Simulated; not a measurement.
# Co2Ti2O6, r2SCAN: a self-consistent calculation at fixed positions

Program: an electronic-structure code (development build), plane waves with its own PAW datasets. The cell is a known structure type with other elements put in, at an estimated volume. It was generated, and needn't be a real material.

## Input

Lengths are in Å, energies in eV and positions fractional. Keys for the starting density, mixing and convergence are left out.

```yaml
crystal:
  lattice:
    - [2.58970632, 4.48549975, 0.0]
    - [-2.58970632, 4.48549975, 0.0]
    - [-2.58970632, 1.49516288, 4.54421952]
  atoms:
    - { symbol: Co, position: [0.27616, 0.44768, 0.82848] }
    - { symbol: Co, position: [0.77616, 0.44768, 0.32848] }
    - { symbol: Ti, position: [0.0, 0.0, 0.0] }
    - { symbol: Ti, position: [0.5, 0.0, 0.5] }
    - { symbol: O, position: [0.1235, 0.1558, 0.1902] }
    - { symbol: O, position: [0.7207, 0.9333, 0.1902] }
    - { symbol: O, position: [0.346, 0.5305, 0.1902] }
    - { symbol: O, position: [0.2207, 0.1558, 0.6902] }
    - { symbol: O, position: [0.846, 0.9333, 0.6902] }
    - { symbol: O, position: [0.6235, 0.5305, 0.6902] }
kpoints:
  mp_grid: { grid: [4, 5, 4], shift: [0.5, 0.0, 0.5] }
magnetization:
  spin_polarized: false
scf:
  occupations: { method: fermi_dirac, width: 0.0344 }
  lower_state_search: "off"
hamiltonian:
  pseudopotentials: { kind: paw }
  xc: r2scan
basis:
  ecutwfc: 500
```

## Result

- Free energy: -18688.0052 eV per cell, -1868.8005 eV per atom (its zero depends on the PAW datasets)
- Energy extrapolated to zero smearing: -18687.9657 eV per cell
- Valence electrons: 94
- k-points at the start of the run: 40
- Spin: not polarised

Electrons near each atom are the smooth valence density's integral over a sphere (radii in Å: Co 1.39, Ti 1.40, O 0.95). The spheres may overlap, only waves up to 11 Å⁻¹ are summed, and the values aren't ionic charges.

| Atom | Electrons |
|---|---|
| Co 1 | 16.29 |
| Co 2 | 16.29 |
| Ti 3 | 12.02 |
| Ti 4 | 12.02 |
| O 5 | 5.74 |
| O 6 | 5.74 |
| O 7 | 5.74 |
| O 8 | 5.74 |
| O 9 | 5.74 |
| O 10 | 5.74 |

Long-wave Fourier components of the smooth valence density, as the integral over the cell of the density times exp(-iG·r), in electrons:

| h k l | d, Å | Re | Im |
|---|---|---|---|
| 1 0 -1 | 3.747 | -4.45 | -11.1 |
| 1 1 1 | 3.747 | -4.45 | 11.1 |
| 0 1 0 | 3.747 | -4.45 | -11.1 |
| 0 1 2 | 2.714 | 27.6 | -15.9 |
| 1 0 1 | 2.714 | 27.6 | -15.9 |
| 1 1 -1 | 2.714 | 27.6 | 15.9 |
| 2 1 0 | 2.590 | 24.8 | 0.00 |
| 1 2 1 | 2.590 | 24.8 | 0.00 |
| 1 -1 -1 | 2.590 | 24.8 | 0.00 |
| 0 0 2 | 2.272 | -16.1 | 3.08 |
| 1 2 2 | 2.250 | 14.8 | 5.87 |
| 1 -1 0 | 2.250 | 14.8 | 5.87 |
| 1 -1 -2 | 2.250 | -14.8 | 5.87 |
| 2 1 1 | 2.250 | -14.8 | -5.87 |

This state isn't known to be the ground state. Spin polarisation was switched off, and a magnetic state may lie much lower.
